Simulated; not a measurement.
# SYb, a composed functional: a self-consistent calculation at fixed positions

Program: an electronic-structure code (development build), plane waves with its own PAW datasets. The cell is a crystal's, with a point defect. It was generated, and needn't be a real material.

## Input

Lengths are in Å, energies in eV and positions fractional. Keys for the starting density, mixing and convergence are left out.

```yaml
crystal:
  lattice:
    - [-0.002973, 2.932987, 2.794424]
    - [2.827112, 0.061106, 2.730346]
    - [2.920606, 2.962402, -0.032388]
  atoms:
    - { symbol: S, position: [0.499439, 0.497443, 0.515678] }
    - { symbol: Yb, position: [0.999267, 0.975367, 0.98393], spin: 1.0 }
kpoints:
  mp_grid: { grid: [3, 3, 3], shift: [0, 0, 0] }
magnetization:
  spin_polarized: true
scf:
  occupations: { method: fermi_dirac, width: 0.0231 }
hamiltonian:
  pseudopotentials: { kind: paw }
  xc:
    exchange: pbe
    correlation: pbe
    exx: { coeff: 0.432, omega: 0.178 }
basis:
  ecutwfc: 420
```

## Result

The hybrid ran on the mesh above. Its free energy and density were then corrected to a 5×6×5 mesh, by adding the change that a PBE run showed between the two meshes.

- Free energy: -14700.9718 eV per cell, -7350.4859 eV per atom (its zero depends on the PAW datasets)
- Valence electrons: 30
- k-points at the start of the run: 14
- Spin: collinear, with every site's spin moment under 0.01 μB

Electrons near each atom are the smooth valence density's integral over a sphere (radii in Å: S 1.32, Yb 1.40). The spheres may overlap, only waves up to 11 Å⁻¹ are summed, and the values aren't ionic charges.

| Atom | Electrons |
|---|---|
| S 1 | 5.47 |
| Yb 2 | 22.15 |

Long-wave Fourier components of the smooth valence density, as its integral over the cell times exp(-iG·r), in electrons:

| h k l | d, Å | Re | Im |
|---|---|---|---|
| 0 0 1 | 3.356 | 14.3 | 2.11 |
| 1 0 0 | 3.313 | 14.3 | 0.07 |
| 1 1 1 | 3.303 | 13.8 | 4.78 |
| 0 1 0 | 3.213 | 14.0 | 2.62 |
| 1 0 1 | 2.916 | 18.9 | 1.47 |
| 0 1 1 | 2.873 | 18.2 | 3.89 |
| 1 1 0 | 2.777 | 18.0 | 2.56 |
| 1 1 2 | 2.080 | 12.7 | 4.28 |
| 1 0 -1 | 2.032 | 13.0 | -1.10 |
| 2 1 1 | 2.023 | 12.6 | 3.14 |
| 1 -1 0 | 2.015 | 12.8 | -1.83 |
| 0 1 -1 | 1.999 | 12.8 | 0.73 |
| 1 2 1 | 1.963 | 11.5 | 4.72 |
| 2 1 2 | 1.763 | 9.43 | 3.78 |

This state isn't known to be the ground state.
